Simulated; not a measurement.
# Eu2Se7K2P2, r2SCAN: a self-consistent calculation at fixed positions

Program: an electronic-structure code (development build), plane waves with its own PAW datasets. The cell is a crystal's, with a point defect. It was generated, and needn't be a real material.

## Input

Lengths are in Å, energies in eV and positions fractional. Keys for the starting density, mixing and convergence are left out.

```yaml
crystal:
  lattice:
    - [6.798319, 0.021501, -0.017397]
    - [0.021831, 6.916973, -0.000922]
    - [-2.748499, -0.009766, 8.556324]
  atoms:
    - { symbol: Eu, position: [0.729705, 0.230631, 0.553304] }
    - { symbol: Eu, position: [0.271256, 0.771828, 0.466023] }
    - { symbol: Se, position: [0.105443, 0.249108, 0.836979] }
    - { symbol: Se, position: [0.900738, 0.751003, 0.166227] }
    - { symbol: Se, position: [0.140902, 0.248788, 0.451949] }
    - { symbol: Se, position: [0.868586, 0.7297, 0.552439] }
    - { symbol: Se, position: [0.486967, 0.009145, 0.258953] }
    - { symbol: Se, position: [0.507464, 0.974883, 0.741588] }
    - { symbol: Se, position: [0.48358, 0.505005, 0.259503] }
    - { symbol: K, position: [0.784039, 0.234181, 0.064199] }
    - { symbol: K, position: [0.229209, 0.75328, 0.931742] }
    - { symbol: P, position: [0.304689, 0.241316, 0.691364] }
    - { symbol: P, position: [0.693826, 0.744182, 0.295602] }
kpoints:
  mp_grid: { grid: [3, 3, 2], shift: [0.0, 0.0, 0.5] }
magnetization:
  spin_polarized: false
scf:
  occupations: { method: fermi_dirac }
  lower_state_search: standard
hamiltonian:
  pseudopotentials: { kind: paw }
  xc: r2scan
basis:
  ecutwfc: 500
```

## Result

- Free energy: -60509.2814 eV per cell, -4654.5601 eV per atom (its zero depends on the PAW datasets)
- Energy extrapolated to zero smearing: -60509.1165 eV per cell
- Valence electrons: 174
- k-points at the start of the run: 9
- Spin: not polarised

Electrons near each atom are the smooth valence density's integral over a sphere (radii in Å: Eu 1.40, Se 1.40, K 1.40, P 1.39). The spheres may overlap, only waves up to 11 Å⁻¹ are summed, and the values aren't ionic charges.

| Atom | Electrons |
|---|---|
| Eu 1 | 14.69 |
| Eu 2 | 14.71 |
| Se 3 | 15.22 |
| Se 4 | 15.28 |
| Se 5 | 15.26 |
| Se 6 | 15.12 |
| Se 7 | 15.14 |
| Se 8 | 15.20 |
| Se 9 | 15.21 |
| K 10 | 7.79 |
| K 11 | 7.80 |
| P 12 | 5.06 |
| P 13 | 5.25 |

Long-wave Fourier components of the smooth valence density, as its integral over the cell times exp(-iG·r), in electrons:

| h k l | d, Å | Re | Im |
|---|---|---|---|
| 0 0 1 | 8.549 | -33.6 | -13.0 |
| 0 1 0 | 6.917 | 17.9 | 1.78 |
| 1 0 0 | 6.467 | -5.05 | -3.23 |
| 1 0 -1 | 6.150 | -6.96 | -13.0 |
| 0 1 -1 | 5.378 | -22.8 | -13.8 |
| 0 1 1 | 5.377 | 19.5 | 13.2 |
| 1 1 0 | 4.738 | -18.7 | -1.82 |
| 1 -1 0 | 4.710 | -10.7 | 1.21 |
| 1 1 -1 | 4.609 | -8.31 | 13.8 |
| 1 -1 -1 | 4.583 | 13.9 | 17.8 |
| 1 0 1 | 4.529 | 10.7 | 13.9 |
| 0 0 2 | 4.275 | -5.50 | -1.37 |
| 1 0 -2 | 4.213 | -1.45 | 1.73 |
| 1 1 1 | 3.796 | 13.6 | -10.6 |

This state isn't known to be the ground state.
